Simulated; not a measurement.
# TlLa3, PBE: a self-consistent calculation at fixed positions

Program: an electronic-structure code (development build), plane waves with its own PAW datasets. The cell is a known structure type with other elements put in, then strained and with its atoms displaced. It was generated, and needn't be a real material.

## Input

Lengths are in Å, energies in eV and positions fractional. Keys for the starting density, mixing and convergence are left out.

```yaml
crystal:
  lattice:
    - [4.979444, -0.015358, -0.009306]
    - [-0.015358, 5.021512, 0.003404]
    - [-0.009306, 0.003404, 4.968305]
  atoms:
    - { symbol: Tl, position: [0.000849, 0.953568, 0.963999] }
    - { symbol: La, position: [0.02083, 0.519468, 0.486493] }
    - { symbol: La, position: [0.490005, 0.033637, 0.441471] }
    - { symbol: La, position: [0.579033, 0.561679, 0.026264] }
kpoints:
  mp_grid: { grid: [4, 4, 4], shift: [0.5, 0.5, 0.0] }
magnetization:
  spin_polarized: false
scf:
  occupations: { method: fermi_dirac }
  lower_state_search: "off"
hamiltonian:
  pseudopotentials: { kind: paw }
  xc: pbe
basis:
  ecutwfc: 420
```

## Result

- Free energy: -30194.6854 eV per cell, -7548.6713 eV per atom (its zero depends on the PAW datasets)
- Energy extrapolated to zero smearing: -30194.6067 eV per cell
- Valence electrons: 46
- k-points at the start of the run: 32
- Spin: not polarised

Electrons near each atom are the smooth valence density's integral over a sphere (radii in Å: Tl 1.40, La 1.40). The spheres may overlap, only waves up to 11 Å⁻¹ are summed, and the values aren't ionic charges.

| Atom | Electrons |
|---|---|
| Tl 1 | 11.46 |
| La 2 | 8.36 |
| La 3 | 8.34 |
| La 4 | 8.42 |

Long-wave Fourier components of the smooth valence density, as its integral over the cell times exp(-iG·r), in electrons:

| h k l | d, Å | Re | Im |
|---|---|---|---|
| 0 1 0 | 5.021 | 2.82 | 5.14 |
| 1 0 0 | 4.979 | 3.67 | 2.05 |
| 0 0 1 | 4.968 | 3.00 | -2.20 |
| 1 -1 0 | 3.547 | 2.90 | -4.28 |
| 0 1 1 | 3.534 | 2.84 | 5.71 |
| 0 1 -1 | 3.529 | 3.87 | 3.35 |
| 1 1 0 | 3.525 | 1.05 | 0.37 |
| 1 0 -1 | 3.524 | 2.98 | -0.68 |
| 1 0 1 | 3.510 | 3.50 | 7.22 |
| 1 -1 -1 | 2.892 | 16.8 | -3.79 |
| 1 -1 1 | 2.882 | 16.7 | 1.03 |
| 1 1 -1 | 2.877 | 15.9 | -5.01 |
| 1 1 1 | 2.873 | 14.6 | 0.22 |
| 0 2 0 | 2.511 | 11.7 | -0.73 |

This state isn't known to be the ground state.
